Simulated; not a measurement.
# La2B4C4HgO2K2, LDA: a self-consistent calculation at fixed positions

Program: an electronic-structure code (development build), plane waves with its own PAW datasets. The cell is a stack of two films. It was generated, and needn't be a real material.

## Input

Lengths are in Å, energies in eV and positions fractional. Keys for the starting density, mixing and convergence are left out.

```yaml
crystal:
  lattice:
    - [4.612768, -0.068036, -0.018082]
    - [0.057502, -3.884414, 0.003931]
    - [-0.05027, -0.012929, 12.766537]
  atoms:
    - { symbol: La, position: [0.071655, 0.636458, 0.362449] }
    - { symbol: La, position: [0.594362, 0.648972, 0.121127] }
    - { symbol: B, position: [0.446179, 0.150407, 0.297078] }
    - { symbol: B, position: [0.206425, 0.17064, 0.048487] }
    - { symbol: B, position: [0.696728, 0.144801, 0.436229] }
    - { symbol: B, position: [0.944105, 0.142561, 0.188283] }
    - { symbol: C, position: [0.239807, 0.160362, 0.200459] }
    - { symbol: C, position: [0.419003, 0.136315, 0.43889] }
    - { symbol: C, position: [0.903286, 0.152563, 0.044097] }
    - { symbol: C, position: [0.723557, 0.147178, 0.286822] }
    - { symbol: Hg, position: [0.627098, 0.186066, 0.906457] }
    - { symbol: O, position: [0.617526, 0.20961, 0.776406] }
    - { symbol: O, position: [0.096257, 0.708576, 0.570553] }
    - { symbol: K, position: [0.602043, 0.210209, 0.606312] }
    - { symbol: K, position: [0.098356, 0.706943, 0.747694] }
kpoints:
  mp_grid: { grid: [4, 5, 2], shift: [0.5, 0.0, 0.5] }
magnetization:
  spin_polarized: false
scf:
  occupations: { method: fermi_dirac, width: 0.0114 }
  lower_state_search: "off"
hamiltonian:
  pseudopotentials: { kind: paw }
  xc: lda
basis:
  ecutwfc: 420
```

## Result

- Free energy: -31338.4179 eV per cell, -2089.2279 eV per atom (its zero depends on the PAW datasets)
- Energy extrapolated to zero smearing: -31338.4178 eV per cell
- Valence electrons: 100
- k-points at the start of the run: 20
- Spin: not polarised

Electrons near each atom are the smooth valence density's integral over a sphere (radii in Å: La 1.40, B 1.15, C 1.06, Hg 1.40, O 0.95, K 1.40). The spheres may overlap, only waves up to 11 Å⁻¹ are summed, and the values aren't ionic charges.

| Atom | Electrons |
|---|---|
| La 1 | 8.29 |
| La 2 | 8.36 |
| B 3 | 4.19 |
| B 4 | 3.23 |
| B 5 | 3.59 |
| B 6 | 3.84 |
| C 7 | 4.31 |
| C 8 | 4.16 |
| C 9 | 4.10 |
| C 10 | 4.37 |
| Hg 11 | 19.54 |
| O 12 | 5.91 |
| O 13 | 5.41 |
| K 14 | 8.14 |
| K 15 | 7.94 |

Long-wave Fourier components of the smooth valence density, as its integral over the cell times exp(-iG·r), in electrons:

| h k l | d, Å | Re | Im |
|---|---|---|---|
| 0 0 1 | 12.766 | 6.32 | 0.82 |
| 0 0 2 | 6.383 | -2.04 | 6.01 |
| 1 0 0 | 4.611 | -10.8 | 13.2 |
| 1 0 -1 | 4.348 | -3.17 | 18.4 |
| 1 0 1 | 4.326 | -16.4 | 6.61 |
| 0 0 3 | 4.255 | -1.95 | 4.81 |
| 0 1 0 | 3.883 | 9.82 | -20.4 |
| 1 0 -2 | 3.752 | 2.45 | 9.51 |
| 1 0 2 | 3.724 | -10.6 | -2.18 |
| 0 1 1 | 3.717 | 9.01 | -11.1 |
| 0 1 -1 | 3.713 | 0.47 | -13.1 |
| 0 1 2 | 3.321 | 13.6 | 1.02 |
| 0 1 -2 | 3.314 | -9.53 | -9.07 |
| 0 0 4 | 3.192 | -9.50 | -1.20 |

This state isn't known to be the ground state.
